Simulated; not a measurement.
# Sr2Fe2O4, PBE +U: a self-consistent calculation at fixed positions

Program: an electronic-structure code (development build), plane waves with its own PAW datasets. The cell is a slab in vacuum. It was generated, and needn't be a real material.

## Input

Lengths are in Å, energies in eV and positions fractional. Keys for the starting density, mixing and convergence are left out.

```yaml
crystal:
  lattice:
    - [5.292508, 0.0, 0.0]
    - [-0.011272, -3.993603, 0.0]
    - [0.0, 0.0, 21.11436]
  atoms:
    - { symbol: Sr, position: [0.657447, 0.491199, 0.4066378], spin: 0.0 }
    - { symbol: Sr, position: [0.998288, 0.51269, 0.53030037], spin: 0.0 }
    - { symbol: Fe, position: [0.092962, 0.970336, 0.40256963], spin: 4.0 }
    - { symbol: Fe, position: [0.533769, 0.037816, 0.53651579], spin: 4.0 }
    - { symbol: O, position: [0.807182, 0.974611, 0.46483422], spin: 0.0 }
    - { symbol: O, position: [0.306651, 0.99602, 0.59743038], spin: 0.0 }
    - { symbol: O, position: [0.147462, 0.533022, 0.41969318], spin: 0.0 }
    - { symbol: O, position: [0.575138, 0.53477, 0.52165619], spin: 0.0 }
kpoints:
  mp_grid: { grid: [4, 5, 1], shift: [0.5, 0.5, 0.0] }
magnetization:
  spin_polarized: true
scf:
  occupations: { method: fermi_dirac }
hamiltonian:
  pseudopotentials: { kind: paw }
  xc: pbe
  hubbard:
    projectors: all-electron-ortho-atomic
    sites: [{ species: Fe, l: d, u_eff: 1.08 }]
efield:
  axis: 3
  dipole_correction: true
  amplitude: -0.192
basis:
  ecutwfc: 420
```

## Result

- Free energy: -18319.2197 eV per cell, -2289.9025 eV per atom (its zero depends on the PAW datasets)
- Energy extrapolated to zero smearing: -18319.1863 eV per cell
- Valence electrons: 76
- k-points at the start of the run: 10
- Spin: collinear
- Total spin moment of the cell: about 6.2 μB

Electrons near each atom are the smooth valence density's integral over a sphere (radii in Å: Sr 1.40, Fe 1.40, O 0.95). The spheres may overlap, only waves up to 11 Å⁻¹ are summed, and the values aren't ionic charges. The spin moments are the program's own, from other spheres that don't overlap.

| Atom | Electrons | Spin moment, μB |
|---|---|---|
| Sr 1 | 8.14 | -0.01 |
| Sr 2 | 8.16 | 0.00 |
| Fe 3 | 15.73 | 2.58 |
| Fe 4 | 15.96 | 2.39 |
| O 5 | 5.68 | 0.07 |
| O 6 | 5.52 | 0.24 |
| O 7 | 5.65 | 0.07 |
| O 8 | 5.66 | 0.03 |

Long-wave Fourier components of the smooth valence density, as its integral over the cell times exp(-iG·r), in electrons:

| h k l | d, Å | Re | Im |
|---|---|---|---|
| 0 0 1 | 21.114 | -68.1 | -8.92 |
| 0 0 2 | 10.557 | 47.3 | 13.1 |
| 0 0 3 | 7.038 | -21.7 | -10.2 |
| 1 0 0 | 5.293 | -0.21 | -0.65 |
| 0 0 4 | 5.279 | -0.48 | 1.16 |
| 1 0 1 | 5.134 | 1.50 | -11.2 |
| 1 0 -1 | 5.134 | 1.64 | 9.20 |
| 1 0 2 | 4.731 | -4.67 | 22.7 |
| 1 0 -2 | 4.731 | -5.36 | -12.1 |
| 1 0 3 | 4.230 | 8.18 | -30.2 |
| 1 0 -3 | 4.230 | 9.77 | 9.46 |
| 0 0 5 | 4.223 | 13.3 | 10.6 |
| 0 1 0 | 3.994 | 13.2 | 2.73 |
| 0 1 1 | 3.924 | -8.94 | -0.87 |

This state isn't known to be the ground state.
